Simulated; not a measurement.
# Sr2F2Ni2P2, PBE with spin-orbit coupling: a self-consistent calculation at fixed positions

Program: an electronic-structure code (development build), plane waves with its own PAW datasets. The cell is a known structure type with other elements put in, then strained and with its atoms displaced. It was generated, and needn't be a real material.

## Input

Lengths are in Å, energies in eV and positions fractional. Keys for the starting density, mixing and convergence are left out.

```yaml
crystal:
  lattice:
    - [3.90173, -0.051389, 0.068574]
    - [-0.051389, 3.929685, -0.013539]
    - [0.153278, -0.030262, 8.561693]
  atoms:
    - { symbol: Sr, position: [0.220859, 0.31037, 0.338403] }
    - { symbol: Sr, position: [0.751625, 0.820659, 0.656758] }
    - { symbol: F, position: [0.262669, 0.748438, 0.489127] }
    - { symbol: F, position: [0.767862, 0.328265, 0.479186] }
    - { symbol: Ni, position: [0.238791, 0.757203, 0.029102], spin: 2, spin_axis: [0.99976, -0.01317, 0.01757] }
    - { symbol: Ni, position: [0.782048, 0.267664, 0.988987], spin: 2, spin_axis: [0.99976, -0.01317, 0.01757] }
    - { symbol: P, position: [0.729634, 0.7229, 0.193867] }
    - { symbol: P, position: [0.293349, 0.240182, 0.808583] }
kpoints:
  mp_grid: { grid: [5, 5, 2], shift: [0.5, 0.5, 0.5] }
magnetization:
  noncollinear: true
  spin_orbit: true
scf:
  occupations: { method: fermi_dirac }
hamiltonian:
  pseudopotentials: { kind: paw_fr }
  xc: pbe
basis:
  ecutwfc: 420
```

## Result

- Free energy: -21904.3661 eV per cell, -2738.0458 eV per atom (its zero depends on the PAW datasets)
- Energy extrapolated to zero smearing: -21904.2634 eV per cell
- Valence electrons: 80
- k-points at the start of the run: 50
- Spin: spinor wavefunctions
- Total spin moment of the cell: about (0.9, 0.0, 0.0) μB

Electrons near each atom are the smooth valence density's integral over a sphere (radii in Å: Sr 1.40, F 0.96, Ni 1.38, P 1.39). The spheres may overlap, only waves up to 11 Å⁻¹ are summed, and the values aren't ionic charges. The spin moments are the program's own, under a smooth weight round each atom that overlaps its neighbours', so an atom can show some of a neighbour's spin and they needn't add up to the total.

| Atom | Electrons | Spin moment (x, y, z), μB |
|---|---|---|
| Sr 1 | 8.36 | 0.01, 0.00, 0.00 |
| Sr 2 | 8.15 | 0.01, 0.00, 0.00 |
| F 3 | 6.77 | 0.01, 0.00, 0.00 |
| F 4 | 6.78 | 0.01, 0.00, 0.00 |
| Ni 5 | 17.42 | 0.34, -0.01, 0.01 |
| Ni 6 | 17.39 | 0.35, 0.00, 0.01 |
| P 7 | 4.50 | 0.05, 0.00, 0.00 |
| P 8 | 4.44 | 0.06, 0.00, 0.00 |

Long-wave Fourier components of the smooth valence density, as its integral over the cell times exp(-iG·r), in electrons:

| h k l | d, Å | Re | Im |
|---|---|---|---|
| 0 0 1 | 8.557 | 14.3 | -3.49 |
| 0 0 2 | 4.279 | 32.0 | -0.99 |
| 0 1 0 | 3.929 | -3.91 | 0.57 |
| 1 0 0 | 3.899 | 4.33 | -0.17 |
| 1 0 1 | 3.596 | -5.36 | -1.38 |
| 0 1 -1 | 3.579 | 2.28 | -5.46 |
| 0 1 1 | 3.562 | 0.85 | 3.52 |
| 1 0 -1 | 3.502 | 11.0 | 1.01 |
| 1 0 2 | 2.934 | 6.86 | 1.23 |
| 0 1 -2 | 2.903 | -20.1 | 4.44 |
| 0 1 2 | 2.885 | 13.3 | -3.71 |
| 0 0 3 | 2.853 | 19.8 | -6.89 |
| 1 0 -2 | 2.833 | 1.16 | -0.10 |
| 1 -1 0 | 2.804 | -25.9 | 1.66 |

This state isn't known to be the ground state.
